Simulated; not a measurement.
# IrLa2In8Si, PBE with spin-orbit coupling: a self-consistent calculation at fixed positions

Program: an electronic-structure code (development build), plane waves with its own PAW datasets. The cell is a crystal's, with a point defect. It was generated, and needn't be a real material.

## Input

Lengths are in Å, energies in eV and positions fractional. Keys for the starting density, mixing and convergence are left out.

```yaml
crystal:
  lattice:
    - [4.820931, -0.001996, 0.0058]
    - [-0.001996, 4.841361, 0.026925]
    - [0.015175, 0.070443, 12.622805]
  atoms:
    - { symbol: Ir, position: [0.965378, 0.006966, 0.508684] }
    - { symbol: La, position: [0.015936, 0.995751, 0.802162] }
    - { symbol: La, position: [0.971246, 0.995757, 0.180033] }
    - { symbol: In, position: [0.495655, 0.007649, 0.995757] }
    - { symbol: In, position: [0.967297, 0.507269, 0.997452] }
    - { symbol: In, position: [0.046902, 0.473593, 0.601321] }
    - { symbol: In, position: [0.507382, 0.005292, 0.613628] }
    - { symbol: In, position: [0.010348, 0.43158, 0.388063] }
    - { symbol: In, position: [0.468263, 0.080965, 0.396792] }
    - { symbol: In, position: [0.507218, 0.509933, 0.795558] }
    - { symbol: In, position: [0.493464, 0.47379, 0.194826] }
    - { symbol: Si, position: [0.334941, 0.371839, 0.488706] }
kpoints:
  mp_grid: { grid: [4, 4, 2], shift: [0.5, 0.0, 0.5] }
magnetization:
  noncollinear: true
  spin_orbit: true
scf:
  occupations: { method: fermi_dirac }
hamiltonian:
  pseudopotentials: { kind: paw_fr }
  xc: pbe
basis:
  ecutwfc: 420
```

## Result

- Free energy: -69905.0472 eV per cell, -5825.4206 eV per atom (its zero depends on the PAW datasets)
- Energy extrapolated to zero smearing: -69904.9642 eV per cell
- Valence electrons: 147
- k-points at the start of the run: 16
- Spin: spinor wavefunctions, with every site's spin moment under 0.01 μB

Electrons near each atom are the smooth valence density's integral over a sphere (radii in Å: Ir 1.40, La 1.40, In 1.40, Si 1.40). The spheres may overlap, only waves up to 11 Å⁻¹ are summed, and the values aren't ionic charges.

| Atom | Electrons |
|---|---|
| Ir 1 | 16.17 |
| La 2 | 8.21 |
| La 3 | 8.21 |
| In 4 | 11.43 |
| In 5 | 11.42 |
| In 6 | 11.99 |
| In 7 | 11.69 |
| In 8 | 12.02 |
| In 9 | 12.06 |
| In 10 | 11.41 |
| In 11 | 11.41 |
| Si 12 | 5.34 |

Long-wave Fourier components of the smooth valence density, as its integral over the cell times exp(-iG·r), in electrons:

| h k l | d, Å | Re | Im |
|---|---|---|---|
| 0 0 1 | 12.622 | -18.7 | 1.82 |
| 0 0 2 | 6.311 | 20.0 | -2.67 |
| 0 1 0 | 4.841 | 5.63 | -14.4 |
| 1 0 0 | 4.821 | 5.24 | -1.96 |
| 0 1 1 | 4.537 | -19.1 | 12.9 |
| 1 0 1 | 4.507 | -12.8 | 4.70 |
| 0 1 -1 | 4.503 | -5.80 | 8.34 |
| 1 0 -1 | 4.500 | -13.6 | 5.68 |
| 0 0 3 | 4.207 | -5.66 | -0.52 |
| 0 1 2 | 3.862 | 21.9 | -6.19 |
| 1 0 2 | 3.836 | 19.1 | 0.44 |
| 1 0 -2 | 3.827 | 16.3 | 1.61 |
| 0 1 -2 | 3.821 | 11.6 | -1.41 |
| 1 -1 0 | 3.417 | -7.57 | 2.22 |

This state isn't known to be the ground state.
